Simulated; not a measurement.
# Cr2Fe4O8, PBE +U: a self-consistent calculation at fixed positions

Program: an electronic-structure code (development build), plane waves with its own PAW datasets. The cell is a known structure type with other elements put in, at an estimated volume. It was generated, and needn't be a real material.

## Input

Lengths are in Å, energies in eV and positions fractional. Keys for the starting density, mixing and convergence are left out.

```yaml
crystal:
  lattice:
    - [0.0, 4.22251786, 4.22251786]
    - [4.22251786, 0.0, 4.22251786]
    - [4.22251786, 4.22251786, 0.0]
  atoms:
    - { symbol: Cr, position: [0.125, 0.125, 0.125], spin: 3.0 }
    - { symbol: Cr, position: [0.875, 0.875, 0.875], spin: 3.0 }
    - { symbol: Fe, position: [0.5, 0.5, 0.5], spin: -4.0 }
    - { symbol: Fe, position: [0.0, 0.5, 0.5], spin: -4.0 }
    - { symbol: Fe, position: [0.5, 0.5, 0.0], spin: -4.0 }
    - { symbol: Fe, position: [0.5, 0.0, 0.5], spin: -4.0 }
    - { symbol: O, position: [0.2605, 0.2605, 0.2605], spin: 0.0 }
    - { symbol: O, position: [0.2815, 0.7395, 0.7395], spin: 0.0 }
    - { symbol: O, position: [0.2605, 0.2605, 0.7185], spin: 0.0 }
    - { symbol: O, position: [0.7395, 0.2815, 0.7395], spin: 0.0 }
    - { symbol: O, position: [0.7185, 0.2605, 0.2605], spin: 0.0 }
    - { symbol: O, position: [0.7395, 0.7395, 0.7395], spin: 0.0 }
    - { symbol: O, position: [0.2605, 0.7185, 0.2605], spin: 0.0 }
    - { symbol: O, position: [0.7395, 0.7395, 0.2815], spin: 0.0 }
kpoints:
  mp_grid: { grid: [4, 4, 4], shift: [0.0, 0.0, 0.0] }
magnetization:
  spin_polarized: true
scf:
  occupations: { method: fermi_dirac }
hamiltonian:
  pseudopotentials: { kind: paw }
  xc: pbe
  hubbard:
    projectors: all-electron-ortho-atomic
    sites:
      - { species: Cr, l: d, u_eff: 1.85 }
      - { species: Fe, l: d, u_eff: 3.39 }
basis:
  ecutwfc: 420
```

## Result

- Free energy: -29206.6288 eV per cell, -2086.1878 eV per atom (its zero depends on the PAW datasets)
- Energy extrapolated to zero smearing: -29206.5581 eV per cell
- Valence electrons: 140
- k-points at the start of the run: 36 (the crystal's symmetry wasn't imposed)
- Spin: collinear
- Total spin moment of the cell: about -12.0 μB

Electrons near each atom are the smooth valence density's integral over a sphere (radii in Å: Cr 1.40, Fe 1.40, O 0.95). The spheres may overlap, only waves up to 11 Å⁻¹ are summed, and the values aren't ionic charges. The spin moments are the program's own, from other spheres that don't overlap.

| Atom | Electrons | Spin moment, μB |
|---|---|---|
| Cr 1 | 13.54 | 2.67 |
| Cr 2 | 13.54 | 2.67 |
| Fe 3 | 15.84 | -3.79 |
| Fe 4 | 15.84 | -3.79 |
| Fe 5 | 15.84 | -3.79 |
| Fe 6 | 15.83 | -3.81 |
| O 7 | 5.75 | -0.26 |
| O 8 | 5.75 | -0.26 |
| O 9 | 5.75 | -0.26 |
| O 10 | 5.75 | -0.26 |
| O 11 | 5.75 | -0.26 |
| O 12 | 5.75 | -0.26 |
| O 13 | 5.75 | -0.26 |
| O 14 | 5.75 | -0.26 |

Long-wave Fourier components of the smooth valence density, as its integral over the cell times exp(-iG·r), in electrons:

| h k l | d, Å | Re | Im |
|---|---|---|---|
| 0 0 1 | 4.876 | -15.1 | 0.00 |
| 0 1 0 | 4.876 | -15.0 | 0.00 |
| 1 0 0 | 4.876 | -15.1 | 0.00 |
| 1 1 1 | 4.876 | 15.1 | 0.00 |
| 0 1 1 | 4.223 | 0.05 | 0.00 |
| 1 0 1 | 4.223 | -0.05 | 0.00 |
| 1 1 0 | 4.223 | 0.05 | 0.00 |
| 0 1 -1 | 2.986 | 19.3 | 0.00 |
| 1 0 -1 | 2.986 | 19.1 | 0.00 |
| 1 1 2 | 2.986 | -19.1 | 0.00 |
| 1 2 1 | 2.986 | -19.3 | 0.00 |
| 1 -1 0 | 2.986 | 19.3 | 0.00 |
| 2 1 1 | 2.986 | -19.1 | 0.00 |
| 1 1 -1 | 2.546 | 31.0 | 0.00 |

This state isn't known to be the ground state.
